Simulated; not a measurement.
# Cr4Si2O8, a composed functional +U: a self-consistent calculation at fixed positions

Program: an electronic-structure code (development build), plane waves with its own PAW datasets. The cell is strained, with displaced atoms. It was generated, and needn't be a real material.

## Input

Lengths are in Å, energies in eV and positions fractional. Keys for the starting density, mixing and convergence are left out.

```yaml
crystal:
  lattice:
    - [-2.877251, 0.017828, 4.863287]
    - [2.862791, -0.004593, 4.854692]
    - [2.848061, 5.633326, 0.003407]
  atoms:
    - { symbol: Cr, position: [0.477885, 0.480124, 0.26134] }
    - { symbol: Cr, position: [0.765994, 0.773307, 0.254962] }
    - { symbol: Cr, position: [0.527691, 0.515698, 0.754416] }
    - { symbol: Cr, position: [0.235497, 0.228086, 0.758342] }
    - { symbol: Si, position: [0.117937, 0.141049, 0.236141] }
    - { symbol: Si, position: [0.874002, 0.876903, 0.768223] }
    - { symbol: O, position: [0.318702, 0.145234, 0.10211] }
    - { symbol: O, position: [0.125109, 0.338469, 0.40474] }
    - { symbol: O, position: [0.252351, 0.77083, 0.394484] }
    - { symbol: O, position: [0.774098, 0.264026, 0.096208] }
    - { symbol: O, position: [0.675008, 0.855768, 0.888928] }
    - { symbol: O, position: [0.864733, 0.679121, 0.610673] }
    - { symbol: O, position: [0.712703, 0.21381, 0.598127] }
    - { symbol: O, position: [0.199567, 0.774132, 0.879478] }
kpoints:
  mp_grid: { grid: [4, 4, 3], shift: [0.5, 0.5, 0.5] }
magnetization:
  spin_polarized: false
scf:
  occupations: { method: fermi_dirac, width: 0.0635 }
  lower_state_search: "off"
hamiltonian:
  pseudopotentials: { kind: paw }
  xc: { exchange: rpbe, correlation: lyp }
  hubbard:
    projectors: all-electron-ortho-atomic
    sites: [{ species: Cr, l: d, u_eff: 1.03 }]
basis:
  ecutwfc: 420
```

## Result

- Free energy: -19366.3914 eV per cell, -1383.3137 eV per atom (its zero depends on the PAW datasets)
- Energy extrapolated to zero smearing: -19366.2902 eV per cell
- Valence electrons: 112
- k-points at the start of the run: 24
- Spin: not polarised

Electrons near each atom are the smooth valence density's integral over a sphere (radii in Å: Cr 1.40, Si 1.40, O 0.95). The spheres may overlap, only waves up to 11 Å⁻¹ are summed, and the values aren't ionic charges.

| Atom | Electrons |
|---|---|
| Cr 1 | 13.27 |
| Cr 2 | 13.21 |
| Cr 3 | 13.25 |
| Cr 4 | 13.30 |
| Si 5 | 6.66 |
| Si 6 | 8.14 |
| O 7 | 5.91 |
| O 8 | 5.81 |
| O 9 | 5.77 |
| O 10 | 5.86 |
| O 11 | 5.93 |
| O 12 | 5.83 |
| O 13 | 5.90 |
| O 14 | 5.89 |

Eigenvalues of the Hubbard occupation matrices (for one spin):

- Cr 1 3d: 0.14 0.21 0.37 0.78 0.84
- Cr 2 3d: 0.14 0.20 0.36 0.78 0.85
- Cr 3 3d: 0.15 0.21 0.36 0.78 0.84
- Cr 4 3d: 0.15 0.21 0.36 0.78 0.83

Long-wave Fourier components of the smooth valence density, as its integral over the cell times exp(-iG·r), in electrons:

| h k l | d, Å | Re | Im |
|---|---|---|---|
| 0 0 1 | 5.644 | -0.27 | 1.20 |
| 1 1 0 | 4.859 | -0.54 | 1.46 |
| 1 0 0 | 4.546 | -13.6 | 0.71 |
| 0 1 0 | 4.531 | -13.0 | -0.07 |
| 1 0 -1 | 4.519 | -11.5 | -0.14 |
| 0 1 1 | 4.514 | 14.5 | 0.05 |
| 1 1 1 | 3.687 | 0.85 | -2.70 |
| 1 1 -1 | 3.678 | -2.02 | -1.99 |
| 1 0 1 | 3.007 | 0.77 | -0.46 |
| 0 1 -1 | 3.000 | 1.51 | -2.29 |
| 0 1 2 | 2.985 | -1.03 | -3.65 |
| 1 0 -2 | 2.984 | 0.58 | 0.46 |
| 1 -1 -1 | 2.870 | -1.66 | -1.80 |
| 0 0 2 | 2.822 | -29.0 | 3.59 |

This state isn't known to be the ground state.
